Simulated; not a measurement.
# SO4Zn, r2SCAN: a self-consistent calculation at fixed positions

Program: an electronic-structure code (development build), plane waves with its own PAW datasets. The cell matches entry 1539120 of the Crystallography Open Database, at 1.000 times its volume per atom.

## Input

Lengths are in Å, energies in eV and positions fractional. Keys for the starting density, mixing and convergence are left out.

```yaml
crystal:
  lattice:
    - [0.0, 3.588226, 3.588226]
    - [3.588226, 0.0, 3.588226]
    - [3.588226, 3.588226, 0.0]
  atoms:
    - { symbol: S, position: [0.0, 0.0, 0.0] }
    - { symbol: O, position: [0.88, 0.88, 0.88] }
    - { symbol: O, position: [0.88, 0.88, 0.36] }
    - { symbol: O, position: [0.36, 0.88, 0.88] }
    - { symbol: O, position: [0.88, 0.36, 0.88] }
    - { symbol: Zn, position: [0.75, 0.75, 0.75] }
kpoints:
  mp_grid: { grid: [4, 4, 4], shift: [0.0, 0.0, 0.0] }
magnetization:
  spin_polarized: false
scf:
  occupations: { method: fermi_dirac, width: 0.1274 }
  lower_state_search: "off"
hamiltonian:
  pseudopotentials: { kind: paw }
  xc: r2scan
basis:
  ecutwfc: 500
```

## Result

- Free energy: -6500.0302 eV per cell, -1083.3384 eV per atom (its zero depends on the PAW datasets)
- Energy extrapolated to zero smearing: -6500.0302 eV per cell
- Valence electrons: 42
- k-points at the start of the run: 8
- Spin: not polarised

Electrons near each atom are the smooth valence density's integral over a sphere (radii in Å: S 1.32, O 0.95, Zn 1.40). The spheres may overlap, only waves up to 11 Å⁻¹ are summed, and the values aren't ionic charges.

| Atom | Electrons |
|---|---|
| S 1 | 9.87 |
| O 2 | 6.15 |
| O 3 | 6.15 |
| O 4 | 6.15 |
| O 5 | 6.15 |
| Zn 6 | 15.47 |

Long-wave Fourier components of the smooth valence density, as the integral over the cell of the density times exp(-iG·r), in electrons:

| h k l | d, Å | Re | Im |
|---|---|---|---|
| 0 0 1 | 4.143 | 11.5 | 16.3 |
| 0 1 0 | 4.143 | 11.5 | 16.3 |
| 1 0 0 | 4.143 | 11.5 | 16.3 |
| 1 1 1 | 4.143 | 11.5 | -16.3 |
| 0 1 1 | 3.588 | -4.97 | 0.00 |
| 1 0 1 | 3.588 | -4.97 | 0.00 |
| 1 1 0 | 3.588 | -4.97 | 0.00 |
| 0 1 -1 | 2.537 | 9.17 | 0.00 |
| 1 0 -1 | 2.537 | 9.17 | 0.00 |
| 1 1 2 | 2.537 | 9.17 | 0.00 |
| 1 -1 0 | 2.537 | 9.17 | 0.00 |
| 1 2 1 | 2.537 | 9.17 | 0.00 |
| 2 1 1 | 2.537 | 9.17 | 0.00 |
| 0 1 2 | 2.164 | -3.63 | -1.92 |

This state isn't known to be the ground state.
